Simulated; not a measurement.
# H2S, r2SCAN: a self-consistent calculation at fixed positions

Program: an electronic-structure code (development build), plane waves with its own PAW datasets. The cell is strained, with displaced atoms. It was generated, and needn't be a real material.

## Input

Lengths are in Å, energies in eV and positions fractional. Keys for the starting density, mixing and convergence are left out.

```yaml
crystal:
  lattice:
    - [0.066667, 2.821224, 2.81468]
    - [2.784576, 0.063534, 2.817814]
    - [2.805124, 2.844905, 0.042986]
  atoms:
    - { symbol: H, position: [0.221139, 0.187725, 0.298065] }
    - { symbol: H, position: [0.704094, 0.772848, 0.798914] }
    - { symbol: S, position: [0.992511, 0.019162, 0.005811] }
kpoints:
  mp_grid: { grid: [6, 6, 6], shift: [0.5, 0.0, 0.0] }
magnetization:
  spin_polarized: false
scf:
  occupations: { method: fermi_dirac }
  lower_state_search: "off"
hamiltonian:
  pseudopotentials: { kind: paw }
  xc: r2scan
basis:
  ecutwfc: 500
```

## Result

- Free energy: -933.5556 eV per cell, -311.1852 eV per atom (its zero depends on the PAW datasets)
- Energy extrapolated to zero smearing: -933.5483 eV per cell
- Valence electrons: 8
- k-points at the start of the run: 108
- Spin: not polarised

Electrons near each atom are the smooth valence density's integral over a sphere (radii in Å: H 0.66, S 1.32). The spheres may overlap, only waves up to 11 Å⁻¹ are summed, and the values aren't ionic charges.

| Atom | Electrons |
|---|---|
| H 1 | 0.38 |
| H 2 | 0.38 |
| S 3 | 4.86 |

Long-wave Fourier components of the smooth valence density, as the integral over the cell of the density times exp(-iG·r), in electrons:

| h k l | d, Å | Re | Im |
|---|---|---|---|
| 1 1 1 | 3.283 | 2.64 | -0.34 |
| 0 0 1 | 3.217 | 2.80 | -0.09 |
| 0 1 0 | 3.185 | 3.00 | -0.30 |
| 1 0 0 | 3.180 | 2.70 | 0.10 |
| 1 0 1 | 2.800 | 1.26 | 0.09 |
| 1 1 0 | 2.794 | 1.31 | -0.56 |
| 0 1 1 | 2.760 | 1.22 | -0.16 |
| 1 1 2 | 1.997 | 1.25 | -0.26 |
| 2 1 1 | 1.992 | 1.25 | 0.16 |
| 1 2 1 | 1.980 | 1.14 | -0.03 |
| 0 1 -1 | 1.964 | 1.13 | 0.21 |
| 1 0 -1 | 1.948 | 1.08 | 0.38 |
| 1 -1 0 | 1.936 | 1.11 | 0.16 |
| 2 1 2 | 1.710 | 0.34 | 0.01 |

This state isn't known to be the ground state.
